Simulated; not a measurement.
# As4Rh2, r2SCAN: a self-consistent calculation at fixed positions

Program: an electronic-structure code (development build), plane waves with its own PAW datasets. The cell is a known structure type with other elements put in, at an estimated volume. It was generated, and needn't be a real material.

## Input

Lengths are in Å, energies in eV and positions fractional. Keys for the starting density, mixing and convergence are left out.

```yaml
crystal:
  lattice:
    - [3.71658838, 0.0, 0.0]
    - [0.0, 3.71658838, 0.0]
    - [0.0, 0.0, 7.61207605]
  atoms:
    - { symbol: As, position: [0.0, 0.5, 0.33] }
    - { symbol: As, position: [0.5, 0.0, 0.67] }
    - { symbol: As, position: [0.0, 0.0, 0.0] }
    - { symbol: As, position: [0.5, 0.5, 0.0] }
    - { symbol: Rh, position: [0.0, 0.5, 0.735] }
    - { symbol: Rh, position: [0.5, 0.0, 0.265] }
kpoints:
  mp_grid: { grid: [5, 5, 3], shift: [0.0, 0.0, 0.0] }
magnetization:
  spin_polarized: false
scf:
  occupations: { method: methfessel_paxton, width: 0.0101 }
  lower_state_search: "off"
hamiltonian:
  pseudopotentials: { kind: paw }
  xc: r2scan
basis:
  ecutwfc: 500
```

## Result

- Free energy: -32287.2738 eV per cell, -5381.2123 eV per atom (its zero depends on the PAW datasets)
- Energy extrapolated to zero smearing: -32287.2738 eV per cell
- Valence electrons: 94
- k-points at the start of the run: 12
- Spin: not polarised

Electrons near each atom are the smooth valence density's integral over a sphere (radii in Å: As 1.40, Rh 1.40). The spheres may overlap, only waves up to 11 Å⁻¹ are summed, and the values aren't ionic charges.

| Atom | Electrons |
|---|---|
| As 1 | 13.95 |
| As 2 | 13.95 |
| As 3 | 14.19 |
| As 4 | 14.19 |
| Rh 5 | 16.22 |
| Rh 6 | 16.22 |

Long-wave Fourier components of the smooth valence density, as the integral over the cell of the density times exp(-iG·r), in electrons:

| h k l | d, Å | Re | Im |
|---|---|---|---|
| 0 0 1 | 7.612 | 11.4 | 0.00 |
| 0 0 2 | 3.806 | -14.2 | 0.00 |
| 0 1 1 | 3.340 | 0.00 | -4.49 |
| 0 1 -1 | 3.340 | 0.00 | 4.49 |
| 1 0 1 | 3.340 | 0.00 | 4.49 |
| 1 0 -1 | 3.340 | 0.00 | -4.49 |
| 0 1 2 | 2.659 | 0.00 | -12.0 |
| 0 1 -2 | 2.659 | 0.00 | 12.0 |
| 1 0 2 | 2.659 | 0.00 | 12.0 |
| 1 0 -2 | 2.659 | 0.00 | -12.0 |
| 1 1 0 | 2.628 | -18.9 | 0.00 |
| 1 -1 0 | 2.628 | -18.9 | 0.00 |
| 0 0 3 | 2.537 | 40.5 | 0.00 |
| 1 1 1 | 2.484 | 27.4 | 0.00 |

This state isn't known to be the ground state.
